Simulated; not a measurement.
# Si2Mo, r2SCAN +U: a self-consistent calculation at fixed positions

Program: an electronic-structure code (development build), plane waves with its own PAW datasets. The cell is a known structure type with other elements put in, at an estimated volume. It was generated, and needn't be a real material.

## Input

Lengths are in Å, energies in eV and positions fractional. Keys for the starting density, mixing and convergence are left out.

```yaml
crystal:
  lattice:
    - [0.0, 3.247555, 0.0]
    - [3.247555, 0.0, 0.0]
    - [1.623778, 1.623778, -3.956069]
  atoms:
    - { symbol: Si, position: [0.3347, 0.3347, 0.3306] }
    - { symbol: Si, position: [0.6653, 0.6653, 0.6694] }
    - { symbol: Mo, position: [0.0, 0.0, 0.0] }
kpoints:
  mp_grid: { grid: [6, 6, 5], shift: [0.0, 0.0, 0.0] }
magnetization:
  spin_polarized: false
scf:
  occupations: { method: fermi_dirac }
  lower_state_search: "off"
hamiltonian:
  pseudopotentials: { kind: paw }
  xc: r2scan
  hubbard:
    projectors: all-electron-ortho-atomic
    sites: [{ species: Mo, l: d, u_eff: 1.2 }]
basis:
  ecutwfc: 500
```

## Result

- Free energy: -6245.6594 eV per cell, -2081.8865 eV per atom (its zero depends on the PAW datasets)
- Energy extrapolated to zero smearing: -6245.6546 eV per cell
- Valence electrons: 22
- k-points at the start of the run: 55
- Spin: not polarised

Electrons near each atom are the smooth valence density's integral over a sphere (radii in Å: Si 1.40, Mo 1.40). The spheres may overlap, only waves up to 11 Å⁻¹ are summed, and the values aren't ionic charges.

| Atom | Electrons |
|---|---|
| Si 1 | 3.67 |
| Si 2 | 3.67 |
| Mo 3 | 12.94 |

Eigenvalues of the Hubbard occupation matrices (for one spin):

- Mo 3 4d: 0.46 0.50 0.61 0.63 0.63

Long-wave Fourier components of the smooth valence density, as its integral over the cell times exp(-iG·r), in electrons:

| h k l | d, Å | Re | Im |
|---|---|---|---|
| 0 0 1 | 3.956 | 7.95 | 0.00 |
| 0 1 0 | 3.004 | 6.70 | 0.00 |
| 0 1 1 | 3.004 | 6.70 | 0.00 |
| 1 0 0 | 3.004 | 6.70 | 0.00 |
| 1 0 1 | 3.004 | 6.70 | 0.00 |
| 1 1 1 | 2.296 | 6.05 | 0.00 |
| 1 -1 0 | 2.296 | 6.04 | 0.00 |
| 0 1 2 | 2.047 | 4.49 | 0.00 |
| 1 0 2 | 2.047 | 4.49 | 0.00 |
| 0 1 -1 | 2.047 | 4.50 | 0.00 |
| 1 0 -1 | 2.047 | 4.50 | 0.00 |
| 1 1 2 | 1.986 | 4.24 | 0.00 |
| 1 -1 1 | 1.986 | 4.24 | 0.00 |
| 1 -1 -1 | 1.986 | 4.24 | 0.00 |

This state isn't known to be the ground state.
